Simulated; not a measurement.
# Hf2YbSi2, a composed functional: a self-consistent calculation at fixed positions

Program: an electronic-structure code (development build), plane waves with its own PAW datasets. The cell is a known structure type with other elements put in, then strained and with its atoms displaced. It was generated, and needn't be a real material.

## Input

Lengths are in Å, energies in eV and positions fractional. Keys for the starting density, mixing and convergence are left out.

```yaml
crystal:
  lattice:
    - [0.005252, 4.195675, -0.02577]
    - [4.127478, 0.005252, -0.031049]
    - [2.10215, 2.130164, -4.784149]
  atoms:
    - { symbol: Hf, position: [0.741396, 0.233056, 0.49284] }
    - { symbol: Hf, position: [0.27754, 0.719635, 0.498924] }
    - { symbol: Yb, position: [0.966473, 0.994527, 0.037136] }
    - { symbol: Si, position: [0.345045, 0.368536, 0.288644] }
    - { symbol: Si, position: [0.621192, 0.655329, 0.779958] }
kpoints:
  mp_grid: { grid: [3, 3, 2], shift: [0, 0, 0] }
magnetization:
  spin_polarized: false
scf:
  occupations: { method: gaussian, width: 0.0144 }
hamiltonian:
  pseudopotentials: { kind: paw }
  xc:
    exchange: pbe
    correlation: pbe
    exx: [{ coeff: 0.19, omega: 0.801 }, { coeff: 0.096 }]
basis:
  ecutwfc: 420
```

## Result

The hybrid ran on the mesh above. Its free energy and density were then corrected to a 5×5×4 mesh, by adding the change that a PBE run showed between the two meshes.

- Free energy: -46502.8207 eV per cell, -9300.5641 eV per atom (its zero depends on the PAW datasets)
- Valence electrons: 84
- k-points at the start of the run: 10
- Spin: not polarised

Electrons near each atom are the smooth valence density's integral over a sphere (radii in Å: Hf 1.40, Yb 1.40, Si 1.40). The spheres may overlap, only waves up to 11 Å⁻¹ are summed, and the values aren't ionic charges.

| Atom | Electrons |
|---|---|
| Hf 1 | 24.88 |
| Hf 2 | 24.83 |
| Yb 3 | 22.29 |
| Si 4 | 4.71 |
| Si 5 | 4.09 |

Long-wave Fourier components of the smooth valence density, as its integral over the cell times exp(-iG·r), in electrons:

| h k l | d, Å | Re | Im |
|---|---|---|---|
| 0 0 1 | 4.755 | -24.2 | -5.79 |
| 1 0 1 | 3.856 | 21.2 | -0.27 |
| 1 0 0 | 3.821 | 11.2 | 3.91 |
| 0 1 1 | 3.807 | 16.4 | -2.63 |
| 0 1 0 | 3.765 | 14.6 | 0.55 |
| 1 1 1 | 2.946 | -15.6 | -4.19 |
| 1 -1 0 | 2.939 | -15.0 | 10.3 |
| 1 0 2 | 2.544 | 10.5 | -4.00 |
| 0 1 2 | 2.533 | 14.1 | -6.74 |
| 1 1 2 | 2.526 | 44.6 | 0.98 |
| 1 0 -1 | 2.514 | 17.1 | 6.36 |
| 1 -1 -1 | 2.502 | 42.7 | -1.16 |
| 1 -1 1 | 2.498 | 43.8 | -6.36 |
| 0 1 -1 | 2.496 | 16.9 | 4.09 |

This state isn't known to be the ground state.
